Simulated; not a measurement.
# K2Se2O6, a composed functional: a self-consistent calculation at fixed positions

Program: an electronic-structure code (development build), plane waves with its own PAW datasets. The cell is a known structure type with other elements put in, at an estimated volume. It was generated, and needn't be a real material.

## Input

Lengths are in Å, energies in eV and positions fractional. Keys for the starting density, mixing and convergence are left out.

```yaml
crystal:
  lattice:
    - [2.081025, -4.863589, 0.0]
    - [2.081025, -1.98658, -4.439373]
    - [4.642876, 4.863589, 0.0]
  atoms:
    - { symbol: K, position: [0.712, 0.644, 0.068] }
    - { symbol: K, position: [0.288, 0.356, 0.932] }
    - { symbol: Se, position: [0.322, 0.839, 0.483] }
    - { symbol: Se, position: [0.678, 0.161, 0.517] }
    - { symbol: O, position: [0.75, 0.77, 0.66] }
    - { symbol: O, position: [0.14, 0.09, 0.66] }
    - { symbol: O, position: [0.43, 0.48, 0.66] }
    - { symbol: O, position: [0.25, 0.23, 0.34] }
    - { symbol: O, position: [0.86, 0.91, 0.34] }
    - { symbol: O, position: [0.57, 0.52, 0.34] }
kpoints:
  mp_grid: { grid: [3, 2, 2], shift: [0, 0, 0] }
magnetization:
  spin_polarized: false
scf:
  occupations: { method: fermi_dirac }
hamiltonian:
  pseudopotentials: { kind: paw }
  xc:
    exchange: pbe
    correlation: pbe
    exx: { coeff: 0.243, omega: 0.185 }
basis:
  ecutwfc: 420
```

## Result

The hybrid ran on the mesh above. Its free energy and density were then corrected to a 5×4×3 mesh, by adding the change that a PBE run showed between the two meshes.

- Free energy: -17411.2220 eV per cell, -1741.1222 eV per atom (its zero depends on the PAW datasets)
- Valence electrons: 86
- k-points at the start of the run: 8
- Spin: not polarised

Electrons near each atom are the smooth valence density's integral over a sphere (radii in Å: K 1.40, Se 1.40, O 0.95). The spheres may overlap, only waves up to 11 Å⁻¹ are summed, and the values aren't ionic charges.

| Atom | Electrons |
|---|---|
| K 1 | 7.93 |
| K 2 | 7.93 |
| Se 3 | 15.58 |
| Se 4 | 15.58 |
| O 5 | 5.64 |
| O 6 | 5.64 |
| O 7 | 5.64 |
| O 8 | 5.64 |
| O 9 | 5.64 |
| O 10 | 5.64 |

Long-wave Fourier components of the smooth valence density, as its integral over the cell times exp(-iG·r), in electrons:

| h k l | d, Å | Re | Im |
|---|---|---|---|
| 0 0 1 | 5.990 | -32.5 | 0.00 |
| 0 1 0 | 4.439 | 4.94 | 0.00 |
| 1 0 -1 | 4.439 | 4.95 | 0.00 |
| 1 1 0 | 4.439 | 4.95 | 0.00 |
| 1 0 0 | 4.081 | -16.5 | 0.00 |
| 0 1 1 | 4.081 | -16.5 | 0.00 |
| 1 1 -1 | 4.081 | -16.5 | 0.00 |
| 1 1 1 | 3.208 | -20.3 | 0.00 |
| 0 1 -1 | 3.208 | -20.3 | 0.00 |
| 1 0 -2 | 3.208 | -20.3 | 0.00 |
| 0 0 2 | 2.995 | 15.6 | 0.00 |
| 0 1 2 | 2.828 | 11.1 | 0.00 |
| 1 0 1 | 2.828 | 11.1 | 0.00 |
| 1 1 -2 | 2.828 | 11.1 | 0.00 |

This state isn't known to be the ground state.
